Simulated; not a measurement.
# K4O6Pb4, r2SCAN: a self-consistent calculation at fixed positions

Program: an electronic-structure code (development build), plane waves with its own PAW datasets. The cell is a slab in vacuum. It was generated, and needn't be a real material.

## Input

Lengths are in Å, energies in eV and positions fractional. Keys for the starting density, mixing and convergence are left out.

```yaml
crystal:
  lattice:
    - [7.105935, 0.0, 0.0]
    - [-2.29658, -7.07677, 0.0]
    - [0.0, 0.0, 22.05637684]
  atoms:
    - { symbol: K, position: [0.404631, 0.573074, 0.61462392] }
    - { symbol: K, position: [0.112369, 0.797984, 0.46605457] }
    - { symbol: K, position: [0.692542, 0.332069, 0.45085542] }
    - { symbol: K, position: [0.86238, 0.985755, 0.59948469] }
    - { symbol: O, position: [0.098016, 0.47015, 0.38986297] }
    - { symbol: O, position: [0.735293, 0.643161, 0.53052984] }
    - { symbol: O, position: [0.314935, 0.167323, 0.40576146] }
    - { symbol: O, position: [0.78418, 0.706562, 0.38537608] }
    - { symbol: O, position: [0.885119, 0.063967, 0.47267967] }
    - { symbol: O, position: [0.149516, 0.774632, 0.59055842] }
    - { symbol: Pb, position: [0.155, 0.297533, 0.47212502] }
    - { symbol: Pb, position: [0.648251, 0.804602, 0.46459962] }
    - { symbol: Pb, position: [0.383572, 0.031377, 0.59863993] }
    - { symbol: Pb, position: [0.8735, 0.534633, 0.6006963] }
kpoints:
  mp_grid: { grid: [3, 3, 1], shift: [0.0, 0.5, 0.0] }
magnetization:
  spin_polarized: false
scf:
  occupations: { method: fermi_dirac }
  lower_state_search: "off"
hamiltonian:
  pseudopotentials: { kind: paw }
  xc: r2scan
efield:
  axis: 3
  dipole_correction: true
  amplitude: 0.179
basis:
  ecutwfc: 500
```

## Result

- Free energy: -57256.3581 eV per cell, -4089.7399 eV per atom (its zero depends on the PAW datasets)
- Energy extrapolated to zero smearing: -57256.1088 eV per cell
- Valence electrons: 128
- k-points at the start of the run: 5
- Spin: not polarised

Electrons near each atom are the smooth valence density's integral over a sphere (radii in Å: K 1.40, O 0.95, Pb 1.40). The spheres may overlap, only waves up to 11 Å⁻¹ are summed, and the values aren't ionic charges.

| Atom | Electrons |
|---|---|
| K 1 | 7.84 |
| K 2 | 7.85 |
| K 3 | 7.84 |
| K 4 | 7.85 |
| O 5 | 5.31 |
| O 6 | 5.68 |
| O 7 | 5.38 |
| O 8 | 5.36 |
| O 9 | 5.65 |
| O 10 | 5.63 |
| Pb 11 | 11.98 |
| Pb 12 | 12.10 |
| Pb 13 | 12.02 |
| Pb 14 | 12.05 |

Long-wave Fourier components of the smooth valence density, as its integral over the cell times exp(-iG·r), in electrons:

| h k l | d, Å | Re | Im |
|---|---|---|---|
| 0 0 1 | 22.056 | -111 | 9.00 |
| 0 0 2 | 11.028 | 68.5 | -11.0 |
| 0 0 3 | 7.352 | -18.9 | 3.45 |
| 0 1 0 | 7.077 | -1.87 | 12.3 |
| 1 0 0 | 6.759 | 11.8 | 5.83 |
| 0 1 1 | 6.738 | -6.55 | -7.77 |
| 0 1 -1 | 6.738 | 7.31 | -12.3 |
| 1 0 1 | 6.462 | -9.65 | -9.19 |
| 1 0 -1 | 6.462 | -12.1 | -3.03 |
| 0 1 2 | 5.956 | 14.8 | 1.05 |
| 0 1 -2 | 5.956 | -8.73 | 7.57 |
| 1 -1 0 | 5.877 | 9.53 | -6.60 |
| 1 0 2 | 5.763 | 6.62 | 11.1 |
| 1 0 -2 | 5.763 | 10.0 | 2.52 |

This state isn't known to be the ground state.
